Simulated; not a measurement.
# Tm2Ge2O8, r2SCAN: a self-consistent calculation at fixed positions

Program: an electronic-structure code (development build), plane waves with its own PAW datasets. The cell is a known structure type with other elements put in, then strained and with its atoms displaced. It was generated, and needn't be a real material.

## Input

Lengths are in Å, energies in eV and positions fractional. Keys for the starting density, mixing and convergence are left out.

```yaml
crystal:
  lattice:
    - [-3.498104, 3.554256, 3.035297]
    - [3.486892, -3.494026, 2.953704]
    - [3.389208, 3.38513, -2.966509]
  atoms:
    - { symbol: Tm, position: [0.875175, 0.132878, 0.752485] }
    - { symbol: Tm, position: [0.130991, 0.874396, 0.250253] }
    - { symbol: Ge, position: [0.624818, 0.371377, 0.247046] }
    - { symbol: Ge, position: [0.368144, 0.618961, 0.743879] }
    - { symbol: O, position: [0.289595, 0.218948, 0.070461] }
    - { symbol: O, position: [0.211807, 0.64296, 0.926162] }
    - { symbol: O, position: [0.637398, 0.214119, 0.426856] }
    - { symbol: O, position: [0.212827, 0.28669, 0.570242] }
    - { symbol: O, position: [0.705263, 0.777727, 0.930991] }
    - { symbol: O, position: [0.785549, 0.70916, 0.423236] }
    - { symbol: O, position: [0.358886, 0.789718, 0.572085] }
    - { symbol: O, position: [0.781674, 0.351352, 0.066714] }
kpoints:
  mp_grid: { grid: [4, 4, 4], shift: [0.0, 0.0, 0.0] }
magnetization:
  spin_polarized: false
scf:
  occupations: { method: fermi_dirac, width: 0.0103 }
  lower_state_search: standard
hamiltonian:
  pseudopotentials: { kind: paw }
  xc: r2scan
total_charge: -2
basis:
  ecutwfc: 500
```

## Result

- Free energy: -38979.4148 eV per cell, -3248.2846 eV per atom (its zero depends on the PAW datasets)
- Energy extrapolated to zero smearing: -38979.4042 eV per cell
- Valence electrons: 124
- k-points at the start of the run: 36
- Spin: not polarised

Electrons near each atom are the smooth valence density's integral over a sphere (radii in Å: Tm 1.40, Ge 1.40, O 0.95). The spheres may overlap, only waves up to 11 Å⁻¹ are summed, and the values aren't ionic charges.

| Atom | Electrons |
|---|---|
| Tm 1 | 20.99 |
| Tm 2 | 21.00 |
| Ge 3 | 18.55 |
| Ge 4 | 18.43 |
| O 5 | 6.03 |
| O 6 | 6.05 |
| O 7 | 6.08 |
| O 8 | 6.09 |
| O 9 | 6.00 |
| O 10 | 6.05 |
| O 11 | 6.05 |
| O 12 | 6.06 |

Long-wave Fourier components of the smooth valence density, as its integral over the cell times exp(-iG·r), in electrons:

| h k l | d, Å | Re | Im |
|---|---|---|---|
| 1 -1 0 | 4.961 | -2.14 | -0.29 |
| 0 0 1 | 4.807 | 0.23 | -0.07 |
| 1 0 0 | 4.578 | 5.43 | -0.91 |
| 1 0 -1 | 4.522 | 6.17 | -0.02 |
| 0 1 0 | 4.508 | 5.03 | -1.23 |
| 0 1 -1 | 4.489 | -6.96 | 0.50 |
| 1 -1 1 | 3.468 | -61.6 | -0.44 |
| 1 -1 -1 | 3.437 | 61.4 | 0.26 |
| 1 1 -1 | 2.994 | 0.17 | -0.12 |
| 2 -1 0 | 2.801 | 0.64 | 0.72 |
| 2 -1 -1 | 2.780 | -3.64 | -0.02 |
| 1 -2 1 | 2.756 | 2.59 | -0.74 |
| 1 -2 0 | 2.753 | -0.58 | -1.05 |
| 1 0 1 | 2.741 | 1.56 | 1.61 |

This state isn't known to be the ground state.
